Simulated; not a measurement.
# Dy2Ge2Ti, PBE: a self-consistent calculation at fixed positions

Program: an electronic-structure code (development build), plane waves with its own PAW datasets. The cell is a crystal's, with a point defect. It was generated, and needn't be a real material.

## Input

Lengths are in Å, energies in eV and positions fractional. Keys for the starting density, mixing and convergence are left out.

```yaml
crystal:
  lattice:
    - [4.085222, 0.008914, 0.004372]
    - [0.008914, 4.173905, 0.046218]
    - [0.00822, 0.086892, 7.779424]
  atoms:
    - { symbol: Dy, position: [0.31424, 0.219295, 0.668001] }
    - { symbol: Dy, position: [0.787619, 0.768342, 0.325402] }
    - { symbol: Ge, position: [0.300603, 0.278136, 0.285242] }
    - { symbol: Ge, position: [0.771589, 0.751598, 0.751592] }
    - { symbol: Ti, position: [0.738313, 0.226888, 0.030496] }
kpoints:
  mp_grid: { grid: [5, 4, 3], shift: [0.5, 0.5, 0.0] }
magnetization:
  spin_polarized: false
scf:
  occupations: { method: fermi_dirac }
  lower_state_search: "off"
hamiltonian:
  pseudopotentials: { kind: paw }
  xc: pbe
basis:
  ecutwfc: 420
```

## Result

- Free energy: -32294.3966 eV per cell, -6458.8793 eV per atom (its zero depends on the PAW datasets)
- Energy extrapolated to zero smearing: -32293.5904 eV per cell
- Valence electrons: 80
- k-points at the start of the run: 30
- Spin: not polarised

Electrons near each atom are the smooth valence density's integral over a sphere (radii in Å: Dy 1.40, Ge 1.40, Ti 1.40). The spheres may overlap, only waves up to 11 Å⁻¹ are summed, and the values aren't ionic charges.

| Atom | Electrons |
|---|---|
| Dy 1 | 17.89 |
| Dy 2 | 17.91 |
| Ge 3 | 13.04 |
| Ge 4 | 12.90 |
| Ti 5 | 10.55 |

Long-wave Fourier components of the smooth valence density, as its integral over the cell times exp(-iG·r), in electrons:

| h k l | d, Å | Re | Im |
|---|---|---|---|
| 0 0 1 | 7.778 | -9.41 | -2.14 |
| 0 1 0 | 4.173 | 4.11 | -8.46 |
| 1 0 0 | 4.085 | -5.12 | 10.1 |
| 0 0 2 | 3.889 | -29.5 | 1.08 |
| 0 1 1 | 3.712 | 1.66 | -2.50 |
| 0 1 -1 | 3.644 | -2.65 | -7.77 |
| 1 0 1 | 3.620 | 6.06 | 7.57 |
| 1 0 -1 | 3.614 | -3.29 | 13.5 |
| 1 1 0 | 2.925 | -34.6 | 14.4 |
| 1 -1 0 | 2.913 | 34.2 | -10.4 |
| 0 1 2 | 2.877 | -18.8 | -10.2 |
| 1 0 2 | 2.820 | -11.3 | 9.22 |
| 0 1 -2 | 2.814 | 19.0 | -6.11 |
| 1 0 -2 | 2.814 | 14.7 | -1.56 |

This state isn't known to be the ground state.
